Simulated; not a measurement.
# Cu2O4Cs2, r2SCAN: a self-consistent calculation at fixed positions

Program: an electronic-structure code (development build), plane waves with its own PAW datasets. The cell matches entry 1527507 of the Crystallography Open Database, at 1.031 times its volume per atom.

## Input

Lengths are in Å, energies in eV and positions fractional. Keys for the starting density, mixing and convergence are left out.

```yaml
crystal:
  lattice:
    - [2.63672942, 6.15741986, 0.0]
    - [2.63672942, -6.15741986, 0.0]
    - [0.0, 0.0, -5.48560949]
  atoms:
    - { symbol: Cu, position: [0.0, 0.0, 0.75] }
    - { symbol: Cu, position: [0.0, 0.0, 0.25] }
    - { symbol: O, position: [0.103, 0.897, 0.0] }
    - { symbol: O, position: [0.897, 0.103, 0.5] }
    - { symbol: O, position: [0.897, 0.103, 0.0] }
    - { symbol: O, position: [0.103, 0.897, 0.5] }
    - { symbol: Cs, position: [0.319, 0.681, 0.75] }
    - { symbol: Cs, position: [0.681, 0.319, 0.25] }
kpoints:
  mp_grid: { grid: [4, 4, 4], shift: [0.5, 0.5, 0.5] }
magnetization:
  spin_polarized: false
scf:
  occupations: { method: fermi_dirac }
  lower_state_search: "off"
hamiltonian:
  pseudopotentials: { kind: paw }
  xc: r2scan
basis:
  ecutwfc: 500
```

## Result

- Free energy: -26907.2058 eV per cell, -3363.4007 eV per atom (its zero depends on the PAW datasets)
- Energy extrapolated to zero smearing: -26907.2046 eV per cell
- Valence electrons: 80
- k-points at the start of the run: 12
- Spin: not polarised

Electrons near each atom are the smooth valence density's integral over a sphere (radii in Å: Cu 1.40, O 0.95, Cs 1.40). The spheres may overlap, only waves up to 11 Å⁻¹ are summed, and the values aren't ionic charges.

| Atom | Electrons |
|---|---|
| Cu 1 | 19.56 |
| Cu 2 | 19.56 |
| O 3 | 5.61 |
| O 4 | 5.61 |
| O 5 | 5.61 |
| O 6 | 5.61 |
| Cs 7 | 6.69 |
| Cs 8 | 6.69 |

Long-wave Fourier components of the smooth valence density, as its integral over the cell times exp(-iG·r), in electrons:

| h k l | d, Å | Re | Im |
|---|---|---|---|
| 1 -1 0 | 6.157 | 32.6 | 0.00 |
| 0 1 0 | 4.848 | 46.4 | 0.00 |
| 1 0 0 | 4.848 | 46.4 | 0.00 |
| 1 -1 1 | 4.096 | -7.41 | 0.00 |
| 1 -1 -1 | 4.096 | 7.41 | 0.00 |
| 0 1 1 | 3.632 | -7.57 | 0.00 |
| 0 1 -1 | 3.632 | 7.57 | 0.00 |
| 1 0 1 | 3.632 | 7.57 | 0.00 |
| 1 0 -1 | 3.632 | -7.57 | 0.00 |
| 1 -2 0 | 3.239 | 29.4 | 0.00 |
| 2 -1 0 | 3.239 | 29.4 | 0.00 |
| 2 -2 0 | 3.079 | 12.2 | 0.00 |
| 1 -2 1 | 2.789 | -1.35 | 0.00 |
| 1 -2 -1 | 2.789 | 1.35 | 0.00 |

This state isn't known to be the ground state.
